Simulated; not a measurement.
# C2F2H4, a composed functional: a self-consistent calculation at fixed positions

Program: an electronic-structure code (development build), plane waves with its own PAW datasets. The system is an isolated atom, molecule or cluster in a periodic box.

## Input

Lengths are in Å, energies in eV and positions fractional. Keys for the starting density, mixing and convergence are left out.

```yaml
crystal:
  lattice:
    - [11.265828, 0.0, 0.0]
    - [0.0, 10.81218, 0.0]
    - [0.0, 0.0, 11.081525]
  atoms:
    - { symbol: C, position: [0.554563375, 0.499017555, 0.532463507] }
    - { symbol: C, position: [0.447625393, 0.525940983, 0.453766624] }
    - { symbol: F, position: [0.551639462, 0.572487058, 0.627655685] }
    - { symbol: F, position: [0.546483452, 0.381619864, 0.566219704] }
    - { symbol: H, position: [0.633747036, 0.507075658, 0.480336636] }
    - { symbol: H, position: [0.439421957, 0.618380136, 0.435170656] }
    - { symbol: H, position: [0.366252964, 0.493100406, 0.502101575] }
    - { symbol: H, position: [0.452867526, 0.475431213, 0.372344315] }
kpoints:
  mp_grid: { grid: [1, 1, 1], shift: [0, 0, 0] }
magnetization:
  spin_polarized: true
scf:
  occupations: { method: fermi_dirac }
hamiltonian:
  pseudopotentials: { kind: paw }
  xc:
    exchange: pbe
    correlation: pbe
    exx: { coeff: 0.278, omega: 0.164 }
total_charge: 1
basis:
  ecutwfc: 420
```

## Result

- Free energy: -2171.9029 eV per cell, -271.4879 eV per atom (its zero depends on the PAW datasets)
- Energy extrapolated to zero smearing: -2171.9029 eV per cell
- Valence electrons: 25
- k-points at the start of the run: 1
- Spin: collinear
- Total spin moment of the cell: about 1.0 μB

Electrons near each atom are the smooth valence density's integral over a sphere (radii in Å: C 1.06, F 0.96, H 0.66). The spheres may overlap, only waves up to 11 Å⁻¹ are summed, and the values aren't ionic charges. The spin moments are the program's own, from other spheres that don't overlap.

| Atom | Electrons | Spin moment, μB |
|---|---|---|
| C 1 | 5.44 | 0.05 |
| C 2 | 4.67 | 0.06 |
| F 3 | 6.81 | 0.15 |
| F 4 | 6.80 | 0.17 |
| H 5 | 0.84 | 0.08 |
| H 6 | 0.94 | 0.00 |
| H 7 | 0.81 | 0.01 |
| H 8 | 0.90 | 0.00 |

Long-wave Fourier components of the smooth valence density, as its integral over the cell times exp(-iG·r), in electrons:

| h k l | d, Å | Re | Im |
|---|---|---|---|
| 1 0 0 | 11.266 | -22.7 | 3.47 |
| 0 0 1 | 11.082 | -21.1 | 6.25 |
| 0 1 0 | 10.812 | -21.5 | -0.57 |
| 1 0 1 | 7.900 | 16.0 | -8.55 |
| 1 0 -1 | 7.900 | 22.2 | 3.15 |
| 1 1 0 | 7.801 | 20.1 | -2.16 |
| 1 -1 0 | 7.801 | 18.8 | -3.36 |
| 0 1 1 | 7.739 | 18.2 | -3.90 |
| 0 1 -1 | 7.739 | 18.1 | 6.14 |
| 1 1 1 | 6.379 | -14.6 | 5.48 |
| 1 1 -1 | 6.379 | -19.8 | -3.44 |
| 1 -1 1 | 6.379 | -12.9 | 8.17 |
| 1 -1 -1 | 6.379 | -18.2 | -1.73 |
| 2 0 0 | 5.633 | 16.8 | -6.27 |

This state isn't known to be the ground state.
